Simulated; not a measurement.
# Cd4Hg4O8Ni, r2SCAN: a self-consistent calculation at fixed positions

Program: an electronic-structure code (development build), plane waves with its own PAW datasets. The cell is a crystal's, with a point defect. It was generated, and needn't be a real material.

## Input

Lengths are in Å, energies in eV and positions fractional. Keys for the starting density, mixing and convergence are left out.

```yaml
crystal:
  lattice:
    - [2.805211, 5.137878, 0.031883]
    - [5.992748, -3.644288, 0.00785]
    - [0.202397, -3.507378, -6.13131]
  atoms:
    - { symbol: Cd, position: [0.97642, 0.017114, 0.987639] }
    - { symbol: Cd, position: [0.000538, 0.508437, 0.988158] }
    - { symbol: Cd, position: [0.487534, 0.745103, 0.020389] }
    - { symbol: Cd, position: [0.490256, 0.254767, 0.009416] }
    - { symbol: Hg, position: [0.497213, 0.268432, 0.495665] }
    - { symbol: Hg, position: [0.50425, 0.749199, 0.506721] }
    - { symbol: Hg, position: [0.009707, 0.51323, 0.499513] }
    - { symbol: Hg, position: [0.01634, 0.020233, 0.499456] }
    - { symbol: O, position: [0.25592, 0.210393, 0.196109] }
    - { symbol: O, position: [0.244295, 0.693643, 0.210066] }
    - { symbol: O, position: [0.773469, 0.94458, 0.213322] }
    - { symbol: O, position: [0.802707, 0.431231, 0.251424] }
    - { symbol: O, position: [0.241434, 0.531732, 0.805839] }
    - { symbol: O, position: [0.226751, 0.050465, 0.787009] }
    - { symbol: O, position: [0.759761, 0.297179, 0.802728] }
    - { symbol: O, position: [0.739516, 0.81574, 0.801269] }
    - { symbol: Ni, position: [0.593385, 0.597772, 0.339192], spin: 2.0 }
kpoints:
  mp_grid: { grid: [4, 3, 3], shift: [0.5, 0.0, 0.0] }
magnetization:
  spin_polarized: true
scf:
  occupations: { method: fermi_dirac, width: 0.0491 }
hamiltonian:
  pseudopotentials: { kind: paw }
  xc: r2scan
basis:
  ecutwfc: 500
```

## Result

- Free energy: -98763.2574 eV per cell, -5809.6034 eV per atom (its zero depends on the PAW datasets)
- Energy extrapolated to zero smearing: -98763.2546 eV per cell
- Valence electrons: 226
- k-points at the start of the run: 18
- Spin: collinear, with every site's spin moment under 0.01 μB

Electrons near each atom are the smooth valence density's integral over a sphere (radii in Å: Cd 1.40, Hg 1.40, O 0.95, Ni 1.38). The spheres may overlap, only waves up to 11 Å⁻¹ are summed, and the values aren't ionic charges.

| Atom | Electrons |
|---|---|
| Cd 1 | 18.72 |
| Cd 2 | 18.65 |
| Cd 3 | 19.01 |
| Cd 4 | 18.62 |
| Hg 5 | 18.66 |
| Hg 6 | 19.01 |
| Hg 7 | 19.03 |
| Hg 8 | 18.73 |
| O 9 | 5.60 |
| O 10 | 5.65 |
| O 11 | 5.57 |
| O 12 | 5.69 |
| O 13 | 5.64 |
| O 14 | 5.64 |
| O 15 | 5.61 |
| O 16 | 5.58 |
| Ni 17 | 19.52 |

Long-wave Fourier components of the smooth valence density, as its integral over the cell times exp(-iG·r), in electrons:

| h k l | d, Å | Re | Im |
|---|---|---|---|
| 0 1 0 | 6.706 | -17.1 | 6.58 |
| 0 0 1 | 6.117 | 3.53 | -15.0 |
| 0 1 1 | 5.357 | 17.3 | 6.97 |
| 1 0 -1 | 5.277 | 0.59 | -19.2 |
| 1 0 0 | 5.275 | -10.1 | 6.28 |
| 1 -1 -1 | 4.526 | -9.61 | 16.5 |
| 1 1 0 | 4.328 | 6.86 | -13.5 |
| 1 -1 0 | 3.986 | 17.6 | 6.32 |
| 0 1 -1 | 3.982 | 0.34 | -17.0 |
| 1 1 -1 | 3.850 | 7.92 | 16.7 |
| 0 2 1 | 3.382 | -15.0 | 7.51 |
| 1 -1 -2 | 3.368 | -5.94 | -9.88 |
| 0 2 0 | 3.353 | 4.14 | -18.0 |
| 1 0 -2 | 3.345 | 14.0 | -5.60 |

This state isn't known to be the ground state.
